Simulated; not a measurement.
# Cu2Si2Sr, PBE: a self-consistent calculation at fixed positions

Program: an electronic-structure code (development build), plane waves with its own PAW datasets. The cell matches entry 7222656 of the Crystallography Open Database, at 1.037 times its volume per atom.

## Input

Lengths are in Å, energies in eV and positions fractional. Keys for the starting density, mixing and convergence are left out.

```yaml
crystal:
  lattice:
    - [0.0, 4.251786, 0.0]
    - [4.251786, 0.0, 0.0]
    - [2.125893, 2.125893, -5.06165]
  atoms:
    - { symbol: Cu, position: [0.75, 0.25, 0.5] }
    - { symbol: Cu, position: [0.25, 0.75, 0.5] }
    - { symbol: Si, position: [0.379, 0.379, 0.242] }
    - { symbol: Si, position: [0.621, 0.621, 0.758] }
    - { symbol: Sr, position: [0.0, 0.0, 0.0] }
kpoints:
  mp_grid: { grid: [5, 5, 4], shift: [0.0, 0.0, 0.5] }
magnetization:
  spin_polarized: false
scf:
  occupations: { method: fermi_dirac }
  lower_state_search: "off"
hamiltonian:
  pseudopotentials: { kind: paw }
  xc: pbe
basis:
  ecutwfc: 420
```

## Result

- Free energy: -18067.9488 eV per cell, -3613.5898 eV per atom (its zero depends on the PAW datasets)
- Energy extrapolated to zero smearing: -18067.9175 eV per cell
- Valence electrons: 56
- k-points at the start of the run: 30
- Spin: not polarised

Electrons near each atom are the smooth valence density's integral over a sphere (radii in Å: Cu 1.40, Si 1.40, Sr 1.40). The spheres may overlap, only waves up to 11 Å⁻¹ are summed, and the values aren't ionic charges.

| Atom | Electrons |
|---|---|
| Cu 1 | 18.61 |
| Cu 2 | 18.61 |
| Si 3 | 3.40 |
| Si 4 | 3.40 |
| Sr 5 | 8.09 |

Long-wave Fourier components of the smooth valence density, as its integral over the cell times exp(-iG·r), in electrons:

| h k l | d, Å | Re | Im |
|---|---|---|---|
| 0 0 1 | 5.062 | -26.7 | 0.00 |
| 0 1 0 | 3.920 | 3.29 | 0.00 |
| 0 1 1 | 3.920 | 3.29 | 0.00 |
| 1 0 0 | 3.920 | 3.29 | 0.00 |
| 1 0 1 | 3.920 | 3.29 | 0.00 |
| 1 1 1 | 3.006 | -22.4 | 0.00 |
| 1 -1 0 | 3.006 | -22.4 | 0.00 |
| 0 1 2 | 2.643 | 4.78 | 0.00 |
| 0 1 -1 | 2.643 | 4.78 | 0.00 |
| 1 0 2 | 2.643 | 4.78 | 0.00 |
| 1 0 -1 | 2.643 | 4.78 | 0.00 |
| 1 1 0 | 2.585 | 30.8 | 0.00 |
| 1 1 2 | 2.585 | 30.8 | 0.00 |
| 1 -1 1 | 2.585 | 30.8 | 0.00 |

This state isn't known to be the ground state.
